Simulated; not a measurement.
# S8Sr4Ge2, r2SCAN: a self-consistent calculation at fixed positions

Program: an electronic-structure code (development build), plane waves with its own PAW datasets. The cell is a known structure type with other elements put in, at an estimated volume. It was generated, and needn't be a real material.

## Input

Lengths are in Å, energies in eV and positions fractional. Keys for the starting density, mixing and convergence are left out.

```yaml
crystal:
  lattice:
    - [-9.909187, 0.0, 0.0]
    - [0.0, -5.079374, 3.570448]
    - [0.0, 5.079374, 3.570448]
  atoms:
    - { symbol: S, position: [0.4381, 0.1397, 0.5761] }
    - { symbol: S, position: [0.5619, 0.5761, 0.1397] }
    - { symbol: S, position: [0.0619, 0.1397, 0.5761] }
    - { symbol: S, position: [0.9381, 0.5761, 0.1397] }
    - { symbol: Sr, position: [0.75, 0.3625, 0.7417] }
    - { symbol: Sr, position: [0.25, 0.7417, 0.3625] }
    - { symbol: S, position: [0.75, 0.8363, 0.6957] }
    - { symbol: S, position: [0.25, 0.6957, 0.8363] }
    - { symbol: Ge, position: [0.75, 0.7632, 0.3122] }
    - { symbol: Ge, position: [0.25, 0.3122, 0.7632] }
    - { symbol: S, position: [0.75, 0.1121, 0.2645] }
    - { symbol: S, position: [0.25, 0.2645, 0.1121] }
    - { symbol: Sr, position: [0.0, 0.0, 0.0] }
    - { symbol: Sr, position: [0.5, 0.0, 0.0] }
kpoints:
  mp_grid: { grid: [2, 3, 3], shift: [0.5, 0.5, 0.5] }
magnetization:
  spin_polarized: false
scf:
  occupations: { method: fermi_dirac, width: 0.1236 }
  lower_state_search: "off"
hamiltonian:
  pseudopotentials: { kind: paw }
  xc: r2scan
basis:
  ecutwfc: 500
```

## Result

- Free energy: -30095.6194 eV per cell, -2149.6871 eV per atom (its zero depends on the PAW datasets)
- Energy extrapolated to zero smearing: -30095.6194 eV per cell
- Valence electrons: 116
- k-points at the start of the run: 4
- Spin: not polarised

Electrons near each atom are the smooth valence density's integral over a sphere (radii in Å: S 1.32, Sr 1.40, Ge 1.40). The spheres may overlap, only waves up to 11 Å⁻¹ are summed, and the values aren't ionic charges.

| Atom | Electrons |
|---|---|
| S 1 | 5.34 |
| S 2 | 5.34 |
| S 3 | 5.34 |
| S 4 | 5.34 |
| Sr 5 | 8.01 |
| Sr 6 | 8.01 |
| S 7 | 5.38 |
| S 8 | 5.38 |
| Ge 9 | 13.21 |
| Ge 10 | 13.21 |
| S 11 | 5.42 |
| S 12 | 5.42 |
| Sr 13 | 8.01 |
| Sr 14 | 8.01 |

Long-wave Fourier components of the smooth valence density, as the integral over the cell of the density times exp(-iG·r), in electrons:

| h k l | d, Å | Re | Im |
|---|---|---|---|
| 0 0 1 | 5.842 | 8.08 | 0.39 |
| 0 1 0 | 5.842 | 8.08 | 0.39 |
| 0 1 -1 | 5.079 | -24.4 | 0.00 |
| 1 0 1 | 5.032 | 15.7 | -3.73 |
| 1 0 -1 | 5.032 | -15.7 | -3.73 |
| 1 1 0 | 5.032 | -15.7 | 3.73 |
| 1 -1 0 | 5.032 | 15.7 | 3.73 |
| 2 0 0 | 4.955 | -28.6 | 0.00 |
| 1 1 -1 | 4.520 | -0.19 | 0.00 |
| 1 -1 1 | 4.520 | 0.19 | 0.00 |
| 2 0 1 | 3.779 | 14.4 | -4.31 |
| 2 0 -1 | 3.779 | 14.4 | 4.31 |
| 2 1 0 | 3.779 | 14.4 | -4.31 |
| 2 -1 0 | 3.779 | 14.4 | 4.31 |

This state isn't known to be the ground state.
